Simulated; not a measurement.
# InTlS2, a composed functional: a self-consistent calculation at fixed positions

Program: an electronic-structure code (development build), plane waves with its own PAW datasets. The cell matches entry 7222900 of the Crystallography Open Database, at 1.009 times its volume per atom.

## Input

Lengths are in Å, energies in eV and positions fractional. Keys for the starting density, mixing and convergence are left out.

```yaml
crystal:
  lattice:
    - [7.75347314, 0.0, 0.0]
    - [6.80741902, 3.71152641, 0.0]
    - [6.80741902, 1.73519318, 3.28093281]
  atoms:
    - { symbol: In, position: [0.5, 0.5, 0.5] }
    - { symbol: Tl, position: [0.0, 0.0, 0.0] }
    - { symbol: S, position: [0.23, 0.23, 0.23] }
    - { symbol: S, position: [0.77, 0.77, 0.77] }
kpoints:
  mp_grid: { grid: [6, 6, 6], shift: [0.0, 0.0, 0.0] }
magnetization:
  spin_polarized: false
scf:
  occupations: { method: fermi_dirac }
  lower_state_search: "off"
hamiltonian:
  pseudopotentials: { kind: paw }
  xc:
    exchange: { pbe: { weight: 1.0, kappa: 1.293, mu: 0.1596 } }
    correlation: pbe
basis:
  ecutwfc: 420
```

## Result

- Free energy: -18685.1021 eV per cell, -4671.2755 eV per atom (its zero depends on the PAW datasets)
- Energy extrapolated to zero smearing: -18685.1015 eV per cell
- Valence electrons: 38
- k-points at the start of the run: 32
- Spin: not polarised

Electrons near each atom are the smooth valence density's integral over a sphere (radii in Å: In 1.40, Tl 1.40, S 1.32). The spheres may overlap, only waves up to 11 Å⁻¹ are summed, and the values aren't ionic charges.

| Atom | Electrons |
|---|---|
| In 1 | 11.42 |
| Tl 2 | 11.16 |
| S 3 | 5.31 |
| S 4 | 5.31 |

Long-wave Fourier components of the smooth valence density, as the integral over the cell of the density times exp(-iG·r), in electrons:

| h k l | d, Å | Re | Im |
|---|---|---|---|
| 1 1 1 | 7.431 | -4.05 | 0.00 |
| 2 2 2 | 3.716 | 11.9 | 0.00 |
| 1 0 0 | 3.281 | 0.26 | 0.00 |
| 0 1 0 | 3.281 | 0.26 | 0.00 |
| 0 0 1 | 3.281 | 0.26 | 0.00 |
| 0 1 1 | 3.179 | 9.57 | 0.00 |
| 1 0 1 | 3.179 | 9.57 | 0.00 |
| 1 1 0 | 3.179 | 9.57 | 0.00 |
| 2 1 1 | 2.850 | 17.9 | 0.00 |
| 1 1 2 | 2.850 | 17.9 | 0.00 |
| 1 2 1 | 2.850 | 17.9 | 0.00 |
| 2 1 2 | 2.661 | 1.75 | 0.00 |
| 1 2 2 | 2.661 | 1.75 | 0.00 |
| 2 2 1 | 2.661 | 1.75 | 0.00 |

This state isn't known to be the ground state.
